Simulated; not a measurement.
# CH3, r2SCAN50: a self-consistent calculation at fixed positions

Program: an electronic-structure code (development build), plane waves with its own PAW datasets. The system is an isolated atom, molecule or cluster in a periodic box.

## Input

Lengths are in Å, energies in eV and positions fractional. Keys for the starting density, mixing and convergence are left out.

```yaml
crystal:
  lattice:
    - [9.569414, 0.0, 0.0]
    - [0.0, 10.323772, 0.0]
    - [0.0, 0.0, 10.701016]
  atoms:
    - { symbol: C, position: [0.456350167, 0.501990334, 0.496766466], spin: 1.0 }
    - { symbol: H, position: [0.461448572, 0.428014056, 0.419122398], spin: 0.0 }
    - { symbol: H, position: [0.543649833, 0.571985944, 0.478955423], spin: 0.0 }
    - { symbol: H, position: [0.472182704, 0.448605713, 0.580877602], spin: 0.0 }
kpoints:
  mp_grid: { grid: [1, 1, 1], shift: [0, 0, 0] }
magnetization:
  spin_polarized: true
scf:
  occupations: { method: fermi_dirac }
hamiltonian:
  pseudopotentials: { kind: paw }
  xc: r2scan50
basis:
  ecutwfc: 500
```

## Result

- Free energy: -297.7998 eV per cell, -74.4500 eV per atom (its zero depends on the PAW datasets)
- Valence electrons: 7
- k-points at the start of the run: 1
- Spin: collinear
- Total spin moment of the cell: about 1.0 μB

Electrons near each atom are the smooth valence density's integral over a sphere (radii in Å: C 1.06, H 0.66). The spheres may overlap, only waves up to 11 Å⁻¹ are summed, and the values aren't ionic charges. The spin moments are the program's own, from other spheres that don't overlap.

| Atom | Electrons | Spin moment, μB |
|---|---|---|
| C 1 | 4.14 | 0.17 |
| H 2 | 0.83 | 0.00 |
| H 3 | 0.84 | 0.00 |
| H 4 | 0.91 | 0.00 |

Long-wave Fourier components of the smooth valence density, as its integral over the cell times exp(-iG·r), in electrons:

| h k l | d, Å | Re | Im |
|---|---|---|---|
| 0 0 1 | 10.701 | -6.48 | -0.20 |
| 0 1 0 | 10.324 | -6.47 | -0.22 |
| 1 0 0 | 9.569 | -6.41 | -1.22 |
| 0 1 1 | 7.430 | 5.99 | 0.31 |
| 0 1 -1 | 7.430 | 6.00 | -0.02 |
| 1 0 1 | 7.133 | 5.92 | 1.30 |
| 1 0 -1 | 7.133 | 5.97 | 0.94 |
| 1 1 0 | 7.018 | 5.72 | 1.37 |
| 1 -1 0 | 7.018 | 6.15 | 0.94 |
| 1 1 1 | 5.869 | -5.29 | -1.32 |
| 1 1 -1 | 5.869 | -5.33 | -1.09 |
| 1 -1 1 | 5.869 | -5.68 | -1.09 |
| 1 -1 -1 | 5.869 | -5.71 | -0.74 |
| 0 0 2 | 5.351 | 5.15 | 0.36 |

This state isn't known to be the ground state.
